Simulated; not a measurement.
# Lu2Pb4, r2SCAN: a self-consistent calculation at fixed positions

Program: an electronic-structure code (development build), plane waves with its own PAW datasets. The cell is a known structure type with other elements put in, at an estimated volume, with no exact symmetry. It was generated, and needn't be a real material.

## Input

Lengths are in Å, energies in eV and positions fractional. Keys for the starting density, mixing and convergence are left out.

```yaml
crystal:
  lattice:
    - [0.00415927, 7.68395733, 0.00208216]
    - [3.83138134, 0.00207913, -0.00182302]
    - [1.91995834, 1.92018622, -6.77132281]
  atoms:
    - { symbol: Lu, position: [0.995245, 0.022334, 0.989631] }
    - { symbol: Lu, position: [0.495856, 0.003574, 0.001186] }
    - { symbol: Pb, position: [0.165282, 0.338721, 0.336838] }
    - { symbol: Pb, position: [0.665515, 0.329763, 0.337167] }
    - { symbol: Pb, position: [0.32911, 0.671748, 0.668082] }
    - { symbol: Pb, position: [0.82505, 0.671766, 0.662178] }
kpoints:
  mp_grid: { grid: [3, 5, 3], shift: [0.0, 0.0, 0.5] }
magnetization:
  spin_polarized: false
scf:
  occupations: { method: methfessel_paxton, width: 0.1812 }
  lower_state_search: "off"
hamiltonian:
  pseudopotentials: { kind: paw }
  xc: r2scan
basis:
  ecutwfc: 500
```

## Result

- Free energy: -77171.1483 eV per cell, -12861.8581 eV per atom (its zero depends on the PAW datasets)
- Energy extrapolated to zero smearing: -77171.1473 eV per cell
- Valence electrons: 106
- k-points at the start of the run: 23
- Spin: not polarised

Electrons near each atom are the smooth valence density's integral over a sphere (radii in Å: Lu 1.40, Pb 1.40). The spheres may overlap, only waves up to 11 Å⁻¹ are summed, and the values aren't ionic charges.

| Atom | Electrons |
|---|---|
| Lu 1 | 22.61 |
| Lu 2 | 22.62 |
| Pb 3 | 11.96 |
| Pb 4 | 11.96 |
| Pb 5 | 11.97 |
| Pb 6 | 11.97 |

Long-wave Fourier components of the smooth valence density, as its integral over the cell times exp(-iG·r), in electrons:

| h k l | d, Å | Re | Im |
|---|---|---|---|
| 1 0 0 | 7.393 | -0.27 | 0.24 |
| 0 0 1 | 6.771 | 20.4 | 1.48 |
| 1 0 1 | 5.850 | -0.06 | 0.92 |
| 1 0 -1 | 4.428 | -0.10 | -1.47 |
| 2 0 0 | 3.697 | 18.8 | 1.22 |
| 2 0 1 | 3.696 | 21.1 | 2.54 |
| 0 1 1 | 3.688 | 19.8 | -1.54 |
| 0 1 0 | 3.686 | 19.9 | -2.74 |
| 1 0 2 | 3.455 | 0.44 | 3.23 |
| 1 1 1 | 3.403 | 0.81 | -0.71 |
| 1 -1 0 | 3.400 | -0.49 | 2.57 |
| 0 0 2 | 3.385 | 20.6 | 2.33 |
| 1 1 0 | 3.206 | -0.10 | -1.77 |
| 1 -1 -1 | 3.205 | -0.06 | 0.52 |

This state isn't known to be the ground state.
